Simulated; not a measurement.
# Cl8Cs2Au2, r2SCAN: a self-consistent calculation at fixed positions

Program: an electronic-structure code (development build), plane waves with its own PAW datasets. The cell is a known structure type with other elements put in, at an estimated volume. It was generated, and needn't be a real material.

## Input

Lengths are in Å, energies in eV and positions fractional. Keys for the starting density, mixing and convergence are left out.

```yaml
crystal:
  lattice:
    - [0.0, 5.996899, 0.0]
    - [1.367307, -2.998449, 6.207562]
    - [9.916932, 0.0, 0.0]
  atoms:
    - { symbol: Cl, position: [0.313, 0.0374, 0.1446] }
    - { symbol: Cl, position: [0.7756, 0.9626, 0.3554] }
    - { symbol: Cl, position: [0.687, 0.9626, 0.8554] }
    - { symbol: Cl, position: [0.2244, 0.0374, 0.6446] }
    - { symbol: Cs, position: [0.7263, 0.5, 0.75] }
    - { symbol: Cs, position: [0.2737, 0.5, 0.25] }
    - { symbol: Cl, position: [0.1645, 0.371, 0.9306] }
    - { symbol: Cl, position: [0.2935, 0.629, 0.5694] }
    - { symbol: Cl, position: [0.8355, 0.629, 0.0694] }
    - { symbol: Cl, position: [0.7065, 0.371, 0.4306] }
    - { symbol: Au, position: [0.0, 0.0, 0.0] }
    - { symbol: Au, position: [0.5, 0.0, 0.5] }
kpoints:
  mp_grid: { grid: [4, 3, 2], shift: [0.0, 0.0, 0.5] }
magnetization:
  spin_polarized: false
scf:
  occupations: { method: gaussian, width: 0.2548 }
  lower_state_search: "off"
hamiltonian:
  pseudopotentials: { kind: paw }
  xc: r2scan
basis:
  ecutwfc: 500
```

## Result

- Free energy: -46380.9091 eV per cell, -3865.0758 eV per atom (its zero depends on the PAW datasets)
- Energy extrapolated to zero smearing: -46380.9091 eV per cell
- Valence electrons: 112
- k-points at the start of the run: 12
- Spin: not polarised

Electrons near each atom are the smooth valence density's integral over a sphere (radii in Å: Cl 1.28, Cs 1.40, Au 1.40). The spheres may overlap, only waves up to 11 Å⁻¹ are summed, and the values aren't ionic charges.

| Atom | Electrons |
|---|---|
| Cl 1 | 6.21 |
| Cl 2 | 6.21 |
| Cl 3 | 6.21 |
| Cl 4 | 6.21 |
| Cs 5 | 6.69 |
| Cs 6 | 6.69 |
| Cl 7 | 6.23 |
| Cl 8 | 6.23 |
| Cl 9 | 6.23 |
| Cl 10 | 6.23 |
| Au 11 | 17.94 |
| Au 12 | 17.94 |

Long-wave Fourier components of the smooth valence density, as its integral over the cell times exp(-iG·r), in electrons:

| h k l | d, Å | Re | Im |
|---|---|---|---|
| 0 1 0 | 6.208 | 26.6 | 0.00 |
| 1 0 0 | 5.400 | -1.65 | 0.00 |
| 1 -1 0 | 5.400 | 1.65 | 0.00 |
| 1 0 1 | 4.916 | 32.5 | 0.00 |
| 1 -1 -1 | 4.916 | 32.5 | 0.00 |
| 0 0 2 | 4.842 | 28.1 | 0.00 |
| 1 0 -1 | 4.539 | 35.8 | 0.00 |
| 1 -1 1 | 4.539 | 35.8 | 0.00 |
| 0 1 2 | 4.292 | 32.3 | 0.00 |
| 1 0 2 | 3.785 | -14.4 | 0.00 |
| 1 -1 -2 | 3.785 | 14.4 | 0.00 |
| 0 1 -2 | 3.473 | 16.7 | 0.00 |
| 1 -1 2 | 3.448 | -18.9 | 0.00 |
| 1 0 -2 | 3.448 | 18.9 | 0.00 |

This state isn't known to be the ground state.
